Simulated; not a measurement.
# YRu2Si2, PBE: a self-consistent calculation at fixed positions

Program: an electronic-structure code (development build), plane waves with its own PAW datasets. The cell is a known structure type with other elements put in, then strained and with its atoms displaced. It was generated, and needn't be a real material.

## Input

Lengths are in Å, energies in eV and positions fractional. Keys for the starting density, mixing and convergence are left out.

```yaml
crystal:
  lattice:
    - [-0.008525, 4.011701, 0.046961]
    - [4.000619, -0.008525, -0.019152]
    - [2.018342, 1.946919, -4.778929]
  atoms:
    - { symbol: "Y", position: [0.004704, 0.006166, 0.011782] }
    - { symbol: Ru, position: [0.759556, 0.246919, 0.48673] }
    - { symbol: Ru, position: [0.245544, 0.732961, 0.502015] }
    - { symbol: Si, position: [0.385769, 0.365765, 0.269506] }
    - { symbol: Si, position: [0.628888, 0.62128, 0.745276] }
kpoints:
  mp_grid: { grid: [5, 5, 4], shift: [0.0, 0.5, 0.0] }
magnetization:
  spin_polarized: false
scf:
  occupations: { method: fermi_dirac }
  lower_state_search: "off"
hamiltonian:
  pseudopotentials: { kind: paw }
  xc: pbe
basis:
  ecutwfc: 420
```

## Result

- Free energy: -16881.5761 eV per cell, -3376.3152 eV per atom (its zero depends on the PAW datasets)
- Energy extrapolated to zero smearing: -16881.5298 eV per cell
- Valence electrons: 51
- k-points at the start of the run: 51
- Spin: not polarised

Electrons near each atom are the smooth valence density's integral over a sphere (radii in Å: Y 1.40, Ru 1.40, Si 1.40). The spheres may overlap, only waves up to 11 Å⁻¹ are summed, and the values aren't ionic charges.

| Atom | Electrons |
|---|---|
| Y 1 | 8.95 |
| Ru 2 | 15.76 |
| Ru 3 | 15.74 |
| Si 4 | 4.48 |
| Si 5 | 4.17 |

Long-wave Fourier components of the smooth valence density, as its integral over the cell times exp(-iG·r), in electrons:

| h k l | d, Å | Re | Im |
|---|---|---|---|
| 0 0 1 | 4.792 | -18.6 | -1.51 |
| 1 0 0 | 3.731 | 4.99 | -0.10 |
| 0 1 1 | 3.704 | 4.03 | -0.74 |
| 0 1 0 | 3.679 | 3.04 | -0.43 |
| 1 0 1 | 3.670 | 4.36 | -0.46 |
| 1 -1 0 | 2.838 | -11.6 | 1.34 |
| 1 1 1 | 2.827 | -11.6 | -2.34 |
| 1 0 -1 | 2.527 | 3.64 | 0.25 |
| 0 1 2 | 2.508 | 5.86 | -0.71 |
| 0 1 -1 | 2.485 | 6.44 | 0.26 |
| 1 0 2 | 2.471 | 4.07 | -0.89 |
| 1 -1 -1 | 2.467 | 19.5 | -1.45 |
| 1 1 0 | 2.445 | 19.4 | 0.48 |
| 1 1 2 | 2.424 | 18.9 | 1.00 |

This state isn't known to be the ground state.
